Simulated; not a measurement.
# RhAg2Cl6, r2SCAN: a self-consistent calculation at fixed positions

Program: an electronic-structure code (development build), plane waves with its own PAW datasets. The cell is a known structure type with other elements put in, at an estimated volume. It was generated, and needn't be a real material.

## Input

Lengths are in Å, energies in eV and positions fractional. Keys for the starting density, mixing and convergence are left out.

```yaml
crystal:
  lattice:
    - [0.0, 4.6834974, 4.6834974]
    - [4.6834974, 0.0, 4.6834974]
    - [4.6834974, 4.6834974, 0.0]
  atoms:
    - { symbol: Rh, position: [0.0, 0.0, 0.0], spin: 1.0 }
    - { symbol: Ag, position: [0.25, 0.25, 0.25] }
    - { symbol: Ag, position: [0.75, 0.75, 0.75] }
    - { symbol: Cl, position: [0.765, 0.235, 0.235] }
    - { symbol: Cl, position: [0.235, 0.765, 0.235] }
    - { symbol: Cl, position: [0.235, 0.765, 0.765] }
    - { symbol: Cl, position: [0.765, 0.235, 0.765] }
    - { symbol: Cl, position: [0.235, 0.235, 0.765] }
    - { symbol: Cl, position: [0.765, 0.765, 0.235] }
kpoints:
  mp_grid: { grid: [4, 4, 4], shift: [0.0, 0.0, 0.0] }
magnetization:
  spin_polarized: true
scf:
  occupations: { method: fermi_dirac, width: 0.0504 }
hamiltonian:
  pseudopotentials: { kind: paw }
  xc: r2scan
basis:
  ecutwfc: 500
```

## Result

- Free energy: -28128.3083 eV per cell, -3125.3676 eV per atom (its zero depends on the PAW datasets)
- Energy extrapolated to zero smearing: -28128.2874 eV per cell
- Valence electrons: 97
- k-points at the start of the run: 8
- Spin: collinear
- Total spin moment of the cell: about 1.0 μB

Electrons near each atom are the smooth valence density's integral over a sphere (radii in Å: Rh 1.40, Ag 1.40, Cl 1.28). The spheres may overlap, only waves up to 11 Å⁻¹ are summed, and the values aren't ionic charges. The spin moments are the program's own, from other spheres that don't overlap.

| Atom | Electrons | Spin moment, μB |
|---|---|---|
| Rh 1 | 17.02 | 0.46 |
| Ag 2 | 17.64 | 0.02 |
| Ag 3 | 17.64 | 0.02 |
| Cl 4 | 6.29 | 0.05 |
| Cl 5 | 6.29 | 0.05 |
| Cl 6 | 6.29 | 0.05 |
| Cl 7 | 6.29 | 0.05 |
| Cl 8 | 6.29 | 0.05 |
| Cl 9 | 6.29 | 0.05 |

Long-wave Fourier components of the smooth valence density, as its integral over the cell times exp(-iG·r), in electrons:

| h k l | d, Å | Re | Im |
|---|---|---|---|
| 0 0 1 | 5.408 | 17.6 | 0.00 |
| 0 1 0 | 5.408 | 17.6 | 0.00 |
| 1 0 0 | 5.408 | 17.6 | 0.00 |
| 1 1 1 | 5.408 | 17.6 | 0.00 |
| 0 1 1 | 4.684 | -7.15 | 0.00 |
| 1 0 1 | 4.684 | -7.15 | 0.00 |
| 1 1 0 | 4.684 | -7.15 | 0.00 |
| 0 1 -1 | 3.312 | 30.6 | 0.00 |
| 1 0 -1 | 3.312 | 30.6 | 0.00 |
| 1 1 2 | 3.312 | 30.6 | 0.00 |
| 1 -1 0 | 3.312 | 30.6 | 0.00 |
| 1 2 1 | 3.312 | 30.6 | 0.00 |
| 2 1 1 | 3.312 | 30.6 | 0.00 |
| 0 1 2 | 2.824 | 9.47 | 0.00 |

This state isn't known to be the ground state.
